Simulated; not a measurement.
# TbO2, HSE06: a self-consistent calculation at fixed positions

Program: an electronic-structure code (development build), plane waves with its own PAW datasets. The cell is strained, with displaced atoms. It was generated, and needn't be a real material.

## Input

Lengths are in Å, energies in eV and positions fractional. Keys for the starting density, mixing and convergence are left out.

```yaml
crystal:
  lattice:
    - [-0.003335, 2.63563, 2.640563]
    - [2.626673, -0.008026, 2.645254]
    - [2.622925, 2.636574, -0.004278]
  atoms:
    - { symbol: Tb, position: [0.978224, 0.014581, 0.040529], spin: 6.0 }
    - { symbol: O, position: [0.254722, 0.204325, 0.328392] }
    - { symbol: O, position: [0.821953, 0.685197, 0.762393] }
kpoints:
  mp_grid: { grid: [4, 4, 4], shift: [0, 0, 0] }
magnetization:
  spin_polarized: true
scf:
  occupations: { method: gaussian, width: 0.0772 }
hamiltonian:
  pseudopotentials: { kind: paw }
  xc: hse06
basis:
  ecutwfc: 420
```

## Result

The hybrid ran on the mesh above. Its free energy and density were then corrected to a 6×6×6 mesh, by adding the change that a PBE run showed between the two meshes.

- Free energy: -11083.3911 eV per cell, -3694.4637 eV per atom (its zero depends on the PAW datasets)
- Valence electrons: 31
- k-points at the start of the run: 36
- Spin: collinear
- Total spin moment of the cell: about 7.0 μB

Electrons near each atom are the smooth valence density's integral over a sphere (radii in Å: Tb 1.40, O 0.95). The spheres may overlap, only waves up to 11 Å⁻¹ are summed, and the values aren't ionic charges. The spin moments are the program's own, from other spheres that don't overlap.

| Atom | Electrons | Spin moment, μB |
|---|---|---|
| Tb 1 | 16.83 | 6.55 |
| O 2 | 5.78 | 0.16 |
| O 3 | 5.79 | 0.16 |

Long-wave Fourier components of the smooth valence density, as its integral over the cell times exp(-iG·r), in electrons:

| h k l | d, Å | Re | Im |
|---|---|---|---|
| 0 1 0 | 3.051 | 10.9 | -1.21 |
| 0 0 1 | 3.046 | 9.23 | -2.35 |
| 1 0 0 | 3.044 | 13.2 | 1.08 |
| 1 1 1 | 3.039 | 11.7 | -2.46 |
| 1 1 0 | 2.645 | 1.88 | -0.43 |
| 1 0 1 | 2.640 | 2.82 | 3.04 |
| 0 1 1 | 2.627 | 1.44 | -3.94 |
| 0 1 -1 | 1.872 | 11.0 | 4.33 |
| 2 1 1 | 1.865 | 11.6 | -2.70 |
| 1 -1 0 | 1.865 | 10.9 | -1.44 |
| 1 2 1 | 1.864 | 11.7 | -1.04 |
| 1 0 -1 | 1.864 | 11.2 | 2.76 |
| 1 1 2 | 1.859 | 10.6 | -5.33 |
| 1 2 0 | 1.596 | 4.69 | -0.38 |

This state isn't known to be the ground state. A hybrid can settle in a wrong state on a partly filled d or f shell, so these values are doubtful.
